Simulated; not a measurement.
# CH3F, PBE: a self-consistent calculation at fixed positions

Program: an electronic-structure code (development build), plane waves with its own PAW datasets. The system is an isolated atom, molecule or cluster in a periodic box.

## Input

Lengths are in Å, energies in eV and positions fractional. Keys for the starting density, mixing and convergence are left out.

```yaml
crystal:
  lattice:
    - [10.101474, 0.0, 0.0]
    - [0.0, 10.245274, 0.0]
    - [0.0, 0.0, 9.428168]
  atoms:
    - { symbol: C, position: [0.508448559, 0.456293619, 0.525833664], spin: 0.5 }
    - { symbol: H, position: [0.582288083, 0.407164228, 0.586196724], spin: 0.0 }
    - { symbol: H, position: [0.417711917, 0.419847189, 0.568179371], spin: 0.0 }
    - { symbol: H, position: [0.514758554, 0.447047349, 0.413803276], spin: 0.0 }
    - { symbol: F, position: [0.508380767, 0.592835772, 0.544013974], spin: 0.5 }
kpoints:
  mp_grid: { grid: [1, 1, 1], shift: [0.0, 0.0, 0.0] }
magnetization:
  spin_polarized: true
scf:
  occupations: { method: gaussian, width: 0.0903 }
hamiltonian:
  pseudopotentials: { kind: paw }
  xc: pbe
basis:
  ecutwfc: 420
total_charge: -1
```

## Result

- Free energy: -1108.2128 eV per cell, -221.6426 eV per atom (its zero depends on the PAW datasets)
- Energy extrapolated to zero smearing: -1108.2046 eV per cell
- Valence electrons: 15
- k-points at the start of the run: 1
- Spin: collinear, with every site's spin moment under 0.01 μB

Electrons near each atom are the smooth valence density's integral over a sphere (radii in Å: C 1.06, H 0.66, F 0.96). The spheres may overlap, only waves up to 11 Å⁻¹ are summed, and the values aren't ionic charges.

| Atom | Electrons |
|---|---|
| C 1 | 4.82 |
| H 2 | 0.91 |
| H 3 | 0.92 |
| H 4 | 0.92 |
| F 5 | 6.79 |

Long-wave Fourier components of the smooth valence density, as its integral over the cell times exp(-iG·r), in electrons:

| h k l | d, Å | Re | Im |
|---|---|---|---|
| 0 1 0 | 10.245 | -11.9 | 1.49 |
| 1 0 0 | 10.101 | -13.2 | 0.65 |
| 0 0 1 | 9.428 | -12.7 | 2.88 |
| 1 1 0 | 7.193 | 11.2 | -2.25 |
| 1 -1 0 | 7.193 | 11.3 | 1.17 |
| 0 1 1 | 6.938 | 10.3 | -3.98 |
| 0 1 -1 | 6.938 | 11.5 | 0.76 |
| 1 0 1 | 6.893 | 12.0 | -3.26 |
| 1 0 -1 | 6.893 | 12.2 | 2.11 |
| 1 1 1 | 5.719 | -9.47 | 4.36 |
| 1 1 -1 | 5.719 | -10.9 | 0.00 |
| 1 -1 1 | 5.719 | -11.0 | 1.01 |
| 1 -1 -1 | 5.719 | -9.87 | -3.45 |
| 0 2 0 | 5.123 | 6.68 | -2.30 |

This state isn't known to be the ground state.
